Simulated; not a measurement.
# Os2O4, r2SCAN +U: a self-consistent calculation at fixed positions

Program: an electronic-structure code (development build), plane waves with its own PAW datasets. The cell is a known structure type with other elements put in, at an estimated volume. It was generated, and needn't be a real material.

## Input

Lengths are in Å, energies in eV and positions fractional. Keys for the starting density, mixing and convergence are left out.

```yaml
crystal:
  lattice:
    - [4.65424815, 0.0, 0.0]
    - [0.0, 4.65424815, 0.0]
    - [0.0, 0.0, 3.05947783]
  atoms:
    - { symbol: Os, position: [0.0, 0.0, 0.0], spin: 4.0 }
    - { symbol: Os, position: [0.5, 0.5, 0.5], spin: 4.0 }
    - { symbol: O, position: [0.304, 0.304, 0.0] }
    - { symbol: O, position: [0.696, 0.696, 0.0] }
    - { symbol: O, position: [0.804, 0.196, 0.5] }
    - { symbol: O, position: [0.196, 0.804, 0.5] }
kpoints:
  mp_grid: { grid: [4, 4, 6], shift: [0.0, 0.0, 0.5] }
magnetization:
  spin_polarized: true
scf:
  occupations: { method: fermi_dirac }
hamiltonian:
  pseudopotentials: { kind: paw }
  xc: r2scan
  hubbard:
    projectors: all-electron-ortho-atomic
    sites: [{ species: Os, l: d, u_eff: 3.2 }]
basis:
  ecutwfc: 500
```

## Result

- Free energy: -25060.3455 eV per cell, -4176.7242 eV per atom (its zero depends on the PAW datasets)
- Energy extrapolated to zero smearing: -25060.3453 eV per cell
- Valence electrons: 56
- k-points at the start of the run: 48 (the crystal's symmetry wasn't imposed)
- Spin: collinear
- Total spin moment of the cell: about 0.0 μB

Electrons near each atom are the smooth valence density's integral over a sphere (radii in Å: Os 1.40, O 0.95). The spheres may overlap, only waves up to 11 Å⁻¹ are summed, and the values aren't ionic charges. The spin moments are the program's own, from other spheres that don't overlap.

| Atom | Electrons | Spin moment, μB |
|---|---|---|
| Os 1 | 15.25 | -0.99 |
| Os 2 | 15.25 | 0.99 |
| O 3 | 5.83 | 0.03 |
| O 4 | 5.83 | 0.03 |
| O 5 | 5.83 | -0.03 |
| O 6 | 5.83 | -0.03 |

Long-wave Fourier components of the smooth valence density, as its integral over the cell times exp(-iG·r), in electrons:

| h k l | d, Å | Re | Im |
|---|---|---|---|
| 1 1 0 | 3.291 | 21.4 | 0.00 |
| 1 -1 0 | 3.291 | 21.4 | 0.00 |
| 0 1 1 | 2.557 | 9.67 | 0.00 |
| 0 1 -1 | 2.557 | 9.67 | 0.00 |
| 1 0 1 | 2.557 | 9.67 | 0.00 |
| 1 0 -1 | 2.557 | 9.67 | 0.00 |
| 0 2 0 | 2.327 | 2.03 | 0.00 |
| 2 0 0 | 2.327 | 2.03 | 0.00 |
| 1 1 1 | 2.241 | -12.2 | 0.00 |
| 1 1 -1 | 2.241 | -12.2 | 0.00 |
| 1 -1 1 | 2.241 | 12.2 | 0.00 |
| 1 -1 -1 | 2.241 | 12.2 | 0.00 |
| 1 2 0 | 2.081 | 7.79 | 0.00 |
| 1 -2 0 | 2.081 | -7.79 | 0.00 |

This state isn't known to be the ground state.
